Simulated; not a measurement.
# Li3Be2Si2O8, a composed functional: a self-consistent calculation at fixed positions

Program: an electronic-structure code (development build), plane waves with its own PAW datasets. The cell is a crystal's, with a point defect. It was generated, and needn't be a real material.

## Input

Lengths are in Å, energies in eV and positions fractional. Keys for the starting density, mixing and convergence are left out.

```yaml
crystal:
  lattice:
    - [4.742532, 0.011707, -0.055956]
    - [0.012383, 5.050273, -0.108807]
    - [-0.109073, -0.134831, 6.240316]
  atoms:
    - { symbol: Li, position: [0.00489, 0.14095, 0.562072] }
    - { symbol: Li, position: [0.503027, 0.322661, 0.734039] }
    - { symbol: Li, position: [0.973697, 0.656052, 0.243666] }
    - { symbol: Be, position: [0.512888, 0.332443, 0.240028] }
    - { symbol: Be, position: [0.018825, 0.665832, 0.757276] }
    - { symbol: Si, position: [0.986612, 0.168676, 0.988457] }
    - { symbol: Si, position: [0.53595, 0.81231, 0.524199] }
    - { symbol: O, position: [0.326306, 0.181878, 0.06728] }
    - { symbol: O, position: [0.849985, 0.821222, 0.551923] }
    - { symbol: O, position: [0.419201, 0.16023, 0.46198] }
    - { symbol: O, position: [0.900296, 0.841854, 0.950056] }
    - { symbol: O, position: [0.426251, 0.657827, 0.23539] }
    - { symbol: O, position: [0.9287, 0.342343, 0.731136] }
    - { symbol: O, position: [0.852938, 0.358633, 0.210508] }
    - { symbol: O, position: [0.340846, 0.655967, 0.714555] }
kpoints:
  mp_grid: { grid: [4, 4, 3], shift: [0.0, 0.0, 0.0] }
magnetization:
  spin_polarized: false
scf:
  occupations: { method: methfessel_paxton, width: 0.155 }
  lower_state_search: "off"
hamiltonian:
  pseudopotentials: { kind: paw }
  xc: { exchange: { slater: 0.55, pbe: 0.45 }, correlation: pbe }
basis:
  ecutwfc: 420
```

## Result

- Free energy: -6470.0551 eV per cell, -431.3370 eV per atom (its zero depends on the PAW datasets)
- Energy extrapolated to zero smearing: -6470.0489 eV per cell
- Valence electrons: 69
- k-points at the start of the run: 26
- Spin: not polarised

Electrons near each atom are the smooth valence density's integral over a sphere (radii in Å: Li 1.40, Be 1.31, Si 1.40, O 0.95). The spheres may overlap, only waves up to 11 Å⁻¹ are summed, and the values aren't ionic charges.

| Atom | Electrons |
|---|---|
| Li 1 | 5.39 |
| Li 2 | 3.69 |
| Li 3 | 4.14 |
| Be 4 | 4.31 |
| Be 5 | 4.57 |
| Si 6 | 5.45 |
| Si 7 | 5.77 |
| O 8 | 5.76 |
| O 9 | 5.96 |
| O 10 | 5.65 |
| O 11 | 5.76 |
| O 12 | 5.52 |
| O 13 | 5.78 |
| O 14 | 5.76 |
| O 15 | 5.77 |

Long-wave Fourier components of the smooth valence density, as its integral over the cell times exp(-iG·r), in electrons:

| h k l | d, Å | Re | Im |
|---|---|---|---|
| 0 0 1 | 6.234 | -2.61 | 1.48 |
| 0 1 0 | 5.047 | -1.99 | -1.63 |
| 1 0 0 | 4.741 | 3.01 | 0.75 |
| 0 1 -1 | 4.008 | 1.29 | -3.75 |
| 0 1 1 | 3.842 | -3.82 | -0.97 |
| 1 0 -1 | 3.828 | 5.60 | -7.30 |
| 1 0 1 | 3.722 | 4.23 | 4.25 |
| 1 1 0 | 3.462 | -1.32 | 0.51 |
| 1 -1 0 | 3.449 | 3.22 | -0.49 |
| 0 0 2 | 3.117 | -4.15 | -9.73 |
| 1 1 -1 | 3.094 | 5.06 | -4.09 |
| 1 -1 1 | 3.028 | -3.13 | -0.35 |
| 1 -1 -1 | 3.007 | 6.34 | -3.34 |
| 1 1 1 | 2.963 | -2.78 | 2.11 |

This state isn't known to be the ground state.
